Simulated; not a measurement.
# Cl6Y2, r2SCAN: a self-consistent calculation at fixed positions

Program: an electronic-structure code (development build), plane waves with its own PAW datasets. The cell is disordered. It was generated, and needn't be a real material.

## Input

Lengths are in Å, energies in eV and positions fractional. Keys for the starting density, mixing and convergence are left out.

```yaml
crystal:
  lattice:
    - [6.254779, 1.044539, 0.085429]
    - [-0.873949, 6.139057, -1.026814]
    - [0.420616, 0.784674, 6.691916]
  atoms:
    - { symbol: Cl, position: [0.246395, 0.432554, 0.133371] }
    - { symbol: Cl, position: [0.156284, 0.89301, 0.149659] }
    - { symbol: "Y", position: [0.541763, 0.690985, 0.761639] }
    - { symbol: "Y", position: [0.6272, 0.106536, 0.312362] }
    - { symbol: Cl, position: [0.855876, 0.249601, 0.849636] }
    - { symbol: Cl, position: [0.82192, 0.59363, 0.168952] }
    - { symbol: Cl, position: [0.023693, 0.90643, 0.581875] }
    - { symbol: Cl, position: [0.302606, 0.196062, 0.757842] }
kpoints:
  mp_grid: { grid: [3, 3, 3], shift: [0.0, 0.0, 0.5] }
magnetization:
  spin_polarized: false
scf:
  occupations: { method: cold, width: 0.1073 }
  lower_state_search: "off"
hamiltonian:
  pseudopotentials: { kind: paw }
  xc: r2scan
basis:
  ecutwfc: 500
```

## Result

- Free energy: -14225.9945 eV per cell, -1778.2493 eV per atom (its zero depends on the PAW datasets)
- Energy extrapolated to zero smearing: -14225.9954 eV per cell
- Valence electrons: 64
- k-points at the start of the run: 14
- Spin: not polarised

Electrons near each atom are the smooth valence density's integral over a sphere (radii in Å: Cl 1.28, Y 1.40). The spheres may overlap, only waves up to 11 Å⁻¹ are summed, and the values aren't ionic charges.

| Atom | Electrons |
|---|---|
| Cl 1 | 6.11 |
| Cl 2 | 6.10 |
| Y 3 | 8.34 |
| Y 4 | 8.34 |
| Cl 5 | 6.11 |
| Cl 6 | 6.08 |
| Cl 7 | 6.10 |
| Cl 8 | 6.06 |

Long-wave Fourier components of the smooth valence density, as its integral over the cell times exp(-iG·r), in electrons:

| h k l | d, Å | Re | Im |
|---|---|---|---|
| 0 0 1 | 6.709 | 6.79 | -0.20 |
| 1 0 0 | 6.312 | -0.01 | 0.59 |
| 0 1 0 | 6.273 | 4.82 | -1.21 |
| 1 0 1 | 4.833 | 2.87 | -6.10 |
| 0 1 -1 | 4.724 | -10.0 | -2.22 |
| 1 1 0 | 4.511 | 1.93 | -0.37 |
| 0 1 1 | 4.452 | -8.16 | -1.52 |
| 1 0 -1 | 4.393 | 0.07 | 0.42 |
| 1 -1 0 | 4.390 | 3.38 | -2.64 |
| 1 -1 1 | 3.870 | -7.73 | 12.3 |
| 1 1 1 | 3.788 | 11.3 | -2.50 |
| 1 1 -1 | 3.700 | -14.5 | -8.43 |
| 1 -1 -1 | 3.505 | 5.34 | -7.38 |
| 0 0 2 | 3.355 | -16.7 | -5.76 |

This state isn't known to be the ground state.
